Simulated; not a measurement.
# BaHo2NiO5, PBE: a self-consistent calculation at fixed positions

Program: an electronic-structure code (development build), plane waves with its own PAW datasets. The cell is strained, with displaced atoms. It was generated, and needn't be a real material.

## Input

Lengths are in Å, energies in eV and positions fractional. Keys for the starting density, mixing and convergence are left out.

```yaml
crystal:
  lattice:
    - [0.05808, 5.788618, -0.003835]
    - [3.699581, 0.037971, -0.056505]
    - [1.963977, 2.917072, -5.710245]
  atoms:
    - { symbol: Ba, position: [0.035372, 0.035027, 0.939991] }
    - { symbol: Ho, position: [0.667959, 0.204211, 0.594631] }
    - { symbol: Ho, position: [0.319154, 0.816632, 0.402063] }
    - { symbol: Ni, position: [0.513911, 0.451784, 0.018734] }
    - { symbol: O, position: [0.086389, 0.328905, 0.27168] }
    - { symbol: O, position: [0.585836, 0.350519, 0.281855] }
    - { symbol: O, position: [0.884036, 0.577716, 0.692546] }
    - { symbol: O, position: [0.420437, 0.629248, 0.716716] }
    - { symbol: O, position: [0.526917, 0.966813, 0.968966] }
kpoints:
  mp_grid: { grid: [4, 5, 3], shift: [0.0, 0.0, 0.5] }
magnetization:
  spin_polarized: false
scf:
  occupations: { method: fermi_dirac }
  lower_state_search: "off"
hamiltonian:
  pseudopotentials: { kind: paw }
  xc: pbe
basis:
  ecutwfc: 420
```

## Result

- Free energy: -37268.4853 eV per cell, -4140.9428 eV per atom (its zero depends on the PAW datasets)
- Energy extrapolated to zero smearing: -37267.7968 eV per cell
- Valence electrons: 100
- k-points at the start of the run: 31
- Spin: not polarised

Electrons near each atom are the smooth valence density's integral over a sphere (radii in Å: Ba 1.40, Ho 1.40, Ni 1.38, O 0.95). The spheres may overlap, only waves up to 11 Å⁻¹ are summed, and the values aren't ionic charges.

| Atom | Electrons |
|---|---|
| Ba 1 | 7.43 |
| Ho 2 | 19.24 |
| Ho 3 | 19.09 |
| Ni 4 | 18.30 |
| O 5 | 5.56 |
| O 6 | 5.70 |
| O 7 | 5.63 |
| O 8 | 5.70 |
| O 9 | 5.77 |

Long-wave Fourier components of the smooth valence density, as its integral over the cell times exp(-iG·r), in electrons:

| h k l | d, Å | Re | Im |
|---|---|---|---|
| 0 0 1 | 5.678 | -6.40 | 1.14 |
| 1 0 1 | 5.158 | -20.4 | 2.00 |
| 1 0 0 | 5.155 | -31.7 | 1.21 |
| 0 1 1 | 3.548 | -8.57 | -2.89 |
| 0 1 0 | 3.485 | -7.37 | -7.34 |
| 1 0 2 | 3.169 | 6.28 | 5.20 |
| 1 0 -1 | 3.167 | 10.5 | -0.16 |
| 1 1 1 | 3.145 | -12.2 | 0.95 |
| 1 -1 0 | 3.088 | -15.2 | -6.27 |
| 2 0 1 | 2.894 | 28.1 | -4.73 |
| 0 0 2 | 2.839 | 12.8 | -0.89 |
| 1 1 2 | 2.782 | 33.9 | 2.96 |
| 1 -1 -1 | 2.741 | 31.0 | 1.28 |
| 1 1 0 | 2.721 | 28.2 | -1.81 |

This state isn't known to be the ground state.
